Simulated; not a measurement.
# O8Ba6P2, a composed functional: a self-consistent calculation at fixed positions

Program: an electronic-structure code (development build), plane waves with its own PAW datasets. The cell is a known structure type with other elements put in, then strained and with its atoms displaced. It was generated, and needn't be a real material.

## Input

Lengths are in Å, energies in eV and positions fractional. Keys for the starting density, mixing and convergence are left out.

```yaml
crystal:
  lattice:
    - [2.811839, 4.843619, 0.015896]
    - [-2.795248, 4.83404, 0.007159]
    - [0.021447, 0.032674, 13.721345]
  atoms:
    - { symbol: O, position: [0.516805, 0.518402, 0.248175] }
    - { symbol: O, position: [0.488072, 0.038346, 0.744063] }
    - { symbol: O, position: [0.968864, 0.492729, 0.25305] }
    - { symbol: O, position: [0.47525, 0.477475, 0.749105] }
    - { symbol: O, position: [0.518647, 0.967894, 0.254506] }
    - { symbol: O, position: [0.027151, 0.470688, 0.745659] }
    - { symbol: O, position: [0.335301, 0.347452, 0.74792] }
    - { symbol: O, position: [0.652429, 0.663848, 0.251895] }
    - { symbol: Ba, position: [0.318341, 0.35264, 0.097115] }
    - { symbol: Ba, position: [0.653968, 0.66599, 0.600577] }
    - { symbol: Ba, position: [0.348564, 0.335422, 0.398912] }
    - { symbol: Ba, position: [0.66848, 0.676192, 0.911072] }
    - { symbol: Ba, position: [0.99557, 0.015448, 0.245998] }
    - { symbol: Ba, position: [0.003437, 0.98951, 0.751234] }
    - { symbol: P, position: [0.997238, 0.000168, 0.006157] }
    - { symbol: P, position: [0.991979, 0.009465, 0.500552] }
kpoints:
  mp_grid: { grid: [4, 4, 2], shift: [0.0, 0.0, 0.5] }
magnetization:
  spin_polarized: false
scf:
  occupations: { method: fermi_dirac }
  lower_state_search: "off"
hamiltonian:
  pseudopotentials: { kind: paw }
  xc: { exchange: { pbe: 0.52, rpw86: 0.48 }, correlation: pbe }
basis:
  ecutwfc: 420
```

## Result

- Free energy: -41938.0124 eV per cell, -2621.1258 eV per atom (its zero depends on the PAW datasets)
- Energy extrapolated to zero smearing: -41937.9369 eV per cell
- Valence electrons: 118
- k-points at the start of the run: 16
- Spin: not polarised

Electrons near each atom are the smooth valence density's integral over a sphere (radii in Å: O 0.95, Ba 1.40, P 1.39). The spheres may overlap, only waves up to 11 Å⁻¹ are summed, and the values aren't ionic charges.

| Atom | Electrons |
|---|---|
| O 1 | 5.84 |
| O 2 | 5.64 |
| O 3 | 5.62 |
| O 4 | 5.92 |
| O 5 | 5.66 |
| O 6 | 5.63 |
| O 7 | 6.05 |
| O 8 | 5.94 |
| Ba 9 | 7.37 |
| Ba 10 | 7.37 |
| Ba 11 | 7.37 |
| Ba 12 | 7.34 |
| Ba 13 | 7.41 |
| Ba 14 | 7.39 |
| P 15 | 4.33 |
| P 16 | 4.29 |

Long-wave Fourier components of the smooth valence density, as the integral over the cell of the density times exp(-iG·r), in electrons:

| h k l | d, Å | Re | Im |
|---|---|---|---|
| 0 0 1 | 13.721 | -0.01 | -0.62 |
| 0 0 2 | 6.861 | -41.6 | -1.37 |
| 1 0 0 | 4.859 | -9.13 | 0.00 |
| 0 1 0 | 4.844 | -9.37 | -1.22 |
| 1 1 0 | 4.839 | -7.01 | -0.31 |
| 1 0 1 | 4.587 | 2.74 | -0.03 |
| 0 0 3 | 4.574 | 3.17 | -0.13 |
| 1 0 -1 | 4.573 | -0.04 | -0.37 |
| 1 1 1 | 4.570 | -3.27 | -0.41 |
| 0 1 -1 | 4.569 | -0.37 | 0.47 |
| 0 1 1 | 4.568 | 0.05 | 1.20 |
| 1 1 -1 | 4.556 | 2.77 | 0.70 |
| 1 0 2 | 3.975 | 6.79 | 0.09 |
| 1 1 2 | 3.963 | 6.25 | -0.21 |

This state isn't known to be the ground state.
